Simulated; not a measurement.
# P3Sc3Si2Ho, PBE: a self-consistent calculation at fixed positions

Program: an electronic-structure code (development build), plane waves with its own PAW datasets. The cell is a stack of two films. It was generated, and needn't be a real material.

## Input

Lengths are in Å, energies in eV and positions fractional. Keys for the starting density, mixing and convergence are left out.

```yaml
crystal:
  lattice:
    - [3.712599, 0.032527, -0.006914]
    - [1.828129, -3.250721, -0.020022]
    - [-0.02628, 0.072708, 14.243043]
  atoms:
    - { symbol: P, position: [0.892067, 0.801718, 0.163392] }
    - { symbol: P, position: [0.178201, 0.101432, 0.386654] }
    - { symbol: P, position: [0.544233, 0.420159, 0.605545] }
    - { symbol: Sc, position: [0.210033, 0.107605, 0.050864] }
    - { symbol: Sc, position: [0.483341, 0.447072, 0.265047] }
    - { symbol: Sc, position: [0.859581, 0.779879, 0.492416] }
    - { symbol: Si, position: [0.722786, 0.529787, 0.740606] }
    - { symbol: Si, position: [0.359158, 0.220065, 0.735676] }
    - { symbol: Ho, position: [0.030966, 0.868634, 0.884008] }
kpoints:
  mp_grid: { grid: [6, 6, 2], shift: [0.5, 0.5, 0.0] }
magnetization:
  spin_polarized: false
scf:
  occupations: { method: fermi_dirac }
  lower_state_search: "off"
hamiltonian:
  pseudopotentials: { kind: paw }
  xc: pbe
basis:
  ecutwfc: 420
```

## Result

- Free energy: -21268.3891 eV per cell, -2363.1543 eV per atom (its zero depends on the PAW datasets)
- Energy extrapolated to zero smearing: -21268.0309 eV per cell
- Valence electrons: 77
- k-points at the start of the run: 36
- Spin: not polarised

Electrons near each atom are the smooth valence density's integral over a sphere (radii in Å: P 1.39, Sc 1.40, Si 1.40, Ho 1.40). The spheres may overlap, only waves up to 11 Å⁻¹ are summed, and the values aren't ionic charges.

| Atom | Electrons |
|---|---|
| P 1 | 4.71 |
| P 2 | 4.62 |
| P 3 | 4.91 |
| Sc 4 | 9.55 |
| Sc 5 | 9.61 |
| Sc 6 | 9.60 |
| Si 7 | 4.32 |
| Si 8 | 4.17 |
| Ho 9 | 19.09 |

Long-wave Fourier components of the smooth valence density, as its integral over the cell times exp(-iG·r), in electrons:

| h k l | d, Å | Re | Im |
|---|---|---|---|
| 0 0 1 | 14.242 | 8.26 | 2.43 |
| 0 0 2 | 7.121 | 3.42 | 11.3 |
| 0 0 3 | 4.747 | -10.2 | 9.26 |
| 0 0 4 | 3.561 | -1.88 | -2.20 |
| 0 1 0 | 3.267 | 9.32 | 9.34 |
| 1 0 0 | 3.252 | 12.8 | -4.51 |
| 1 1 0 | 3.204 | 10.3 | 9.94 |
| 0 1 -1 | 3.191 | 19.4 | -6.76 |
| 0 1 1 | 3.177 | 4.33 | 7.41 |
| 1 0 1 | 3.171 | 8.58 | -0.61 |
| 1 0 -1 | 3.169 | 11.3 | -22.3 |
| 1 1 -1 | 3.131 | 11.6 | -6.25 |
| 1 1 1 | 3.120 | 4.27 | 0.94 |
| 0 1 -2 | 2.981 | 23.2 | -1.90 |

This state isn't known to be the ground state.
